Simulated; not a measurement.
# F6TiRb2K, r2SCAN: a self-consistent calculation at fixed positions

Program: an electronic-structure code (development build), plane waves with its own PAW datasets. The cell is a slab in vacuum. It was generated, and needn't be a real material.

## Input

Lengths are in Å, energies in eV and positions fractional. Keys for the starting density, mixing and convergence are left out.

```yaml
crystal:
  lattice:
    - [6.288428, 0.0, 0.0]
    - [3.101099, -5.415317, 0.0]
    - [0.0, 0.0, 21.2525329]
  atoms:
    - { symbol: F, position: [0.339936, 0.888183, 0.45474374] }
    - { symbol: F, position: [0.924827, 0.263726, 0.4527171] }
    - { symbol: F, position: [0.099545, 0.508568, 0.59343199] }
    - { symbol: F, position: [0.502327, 0.10169, 0.60004767] }
    - { symbol: F, position: [0.47343, 0.586882, 0.58669106] }
    - { symbol: F, position: [0.90599, 0.91604, 0.45967588] }
    - { symbol: Ti, position: [0.031415, 0.010327, 0.39995233], spin: 2.0 }
    - { symbol: Rb, position: [0.380957, 0.37141, 0.46909631] }
    - { symbol: Rb, position: [0.06037, 0.018384, 0.58724724] }
    - { symbol: K, position: [0.702125, 0.71335, 0.54088167] }
kpoints:
  mp_grid: { grid: [4, 4, 1], shift: [0.5, 0.0, 0.0] }
magnetization:
  spin_polarized: true
scf:
  occupations: { method: fermi_dirac, width: 0.0308 }
  lower_state_search: "off"
hamiltonian:
  pseudopotentials: { kind: paw }
  xc: r2scan
efield:
  axis: 3
  dipole_correction: true
  amplitude: -0.07
basis:
  ecutwfc: 500
```

## Result

- Free energy: -15465.9217 eV per cell, -1546.5922 eV per atom (its zero depends on the PAW datasets)
- Valence electrons: 81
- Spin: collinear
- Total spin moment of the cell: about 1.0 μB

Electrons near each atom are the smooth valence density's integral over a sphere (radii in Å: F 0.96, Ti 1.40, Rb 1.40, K 1.40). The spheres may overlap, only waves up to 11 Å⁻¹ are summed, and the values aren't ionic charges. The spin moments are the program's own, from other spheres that don't overlap.

| Atom | Electrons | Spin moment, μB |
|---|---|---|
| F 1 | 6.70 | 0.01 |
| F 2 | 6.77 | 0.01 |
| F 3 | 6.55 | -0.38 |
| F 4 | 6.56 | -0.34 |
| F 5 | 6.67 | -0.14 |
| F 6 | 6.79 | -0.01 |
| Ti 7 | 11.81 | 0.76 |
| Rb 8 | 7.43 | 0.00 |
| Rb 9 | 7.45 | 0.00 |
| K 10 | 7.99 | -0.01 |

Long-wave Fourier components of the smooth valence density, as the integral over the cell of the density times exp(-iG·r), in electrons:

| h k l | d, Å | Re | Im |
|---|---|---|---|
| 0 0 1 | 21.253 | -71.8 | 4.28 |
| 0 0 2 | 10.626 | 47.8 | -6.19 |
| 0 0 3 | 7.084 | -17.9 | 4.02 |
| 1 0 0 | 5.457 | 8.61 | -5.82 |
| 1 1 0 | 5.419 | 11.3 | -3.69 |
| 0 1 0 | 5.415 | 13.3 | 1.64 |
| 0 0 4 | 5.313 | -8.27 | 2.36 |
| 1 0 1 | 5.285 | -6.35 | -4.08 |
| 1 0 -1 | 5.285 | -7.63 | 13.0 |
| 1 1 1 | 5.251 | -12.7 | -4.98 |
| 1 1 -1 | 5.251 | -6.25 | 12.1 |
| 0 1 1 | 5.248 | -13.2 | -10.0 |
| 0 1 -1 | 5.248 | -8.81 | 6.07 |
| 1 0 2 | 4.854 | 2.44 | 12.9 |

This state isn't known to be the ground state.
